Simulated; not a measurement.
# CuTmSn, r2SCAN +U: a self-consistent calculation at fixed positions

Program: an electronic-structure code (development build), plane waves with its own PAW datasets. The cell is a known structure type with other elements put in, at an estimated volume. It was generated, and needn't be a real material.

## Input

Lengths are in Å, energies in eV and positions fractional. Keys for the starting density, mixing and convergence are left out.

```yaml
crystal:
  lattice:
    - [0.0, 3.23059756, 3.23059756]
    - [3.23059756, 0.0, 3.23059756]
    - [3.23059756, 3.23059756, 0.0]
  atoms:
    - { symbol: Cu, position: [0.25, 0.25, 0.25] }
    - { symbol: Tm, position: [0.5, 0.5, 0.5] }
    - { symbol: Sn, position: [0.0, 0.0, 0.0] }
kpoints:
  mp_grid: { grid: [5, 5, 5], shift: [0.0, 0.0, 0.0] }
magnetization:
  spin_polarized: true
scf:
  occupations: { method: gaussian, width: 0.1626 }
hamiltonian:
  pseudopotentials: { kind: paw }
  xc: r2scan
  hubbard:
    projectors: all-electron-ortho-atomic
    sites:
      - { species: Cu, l: d, u: 6.76, j: 0.45 }
      - { species: Tm, l: f, u: 7.03, j: 0.64 }
basis:
  ecutwfc: 500
```

## Result

- Free energy: -25593.6107 eV per cell, -8531.2036 eV per atom (its zero depends on the PAW datasets)
- Energy extrapolated to zero smearing: -25593.6069 eV per cell
- Valence electrons: 56
- k-points at the start of the run: 63 (the crystal's symmetry wasn't imposed)
- Spin: collinear
- Total spin moment of the cell: about 2.0 μB

Electrons near each atom are the smooth valence density's integral over a sphere (radii in Å: Cu 1.40, Tm 1.40, Sn 1.40). The spheres may overlap, only waves up to 11 Å⁻¹ are summed, and the values aren't ionic charges. The spin moments are the program's own, from other spheres that don't overlap.

| Atom | Electrons | Spin moment, μB |
|---|---|---|
| Cu 1 | 18.68 | 0.00 |
| Tm 2 | 20.59 | 2.02 |
| Sn 3 | 12.40 | -0.01 |

Long-wave Fourier components of the smooth valence density, as the integral over the cell of the density times exp(-iG·r), in electrons:

| h k l | d, Å | Re | Im |
|---|---|---|---|
| 0 0 1 | 3.730 | -7.68 | -16.0 |
| 0 1 0 | 3.730 | -7.68 | -16.0 |
| 1 0 0 | 3.730 | -7.67 | -16.0 |
| 1 1 1 | 3.730 | -7.68 | 16.0 |
| 0 1 1 | 3.231 | 9.73 | 0.00 |
| 1 0 1 | 3.231 | 9.73 | 0.00 |
| 1 1 0 | 3.231 | 9.73 | 0.00 |
| 0 1 -1 | 2.284 | 31.5 | 0.00 |
| 1 0 -1 | 2.284 | 31.5 | 0.00 |
| 1 1 2 | 2.284 | 31.5 | 0.00 |
| 1 2 1 | 2.284 | 31.5 | 0.00 |
| 1 -1 0 | 2.284 | 31.5 | 0.00 |
| 2 1 1 | 2.284 | 31.5 | 0.00 |
| 0 1 2 | 1.948 | -6.19 | 11.1 |

This state isn't known to be the ground state. An open f shell has many self-consistent states, and a run often ends in a higher one.
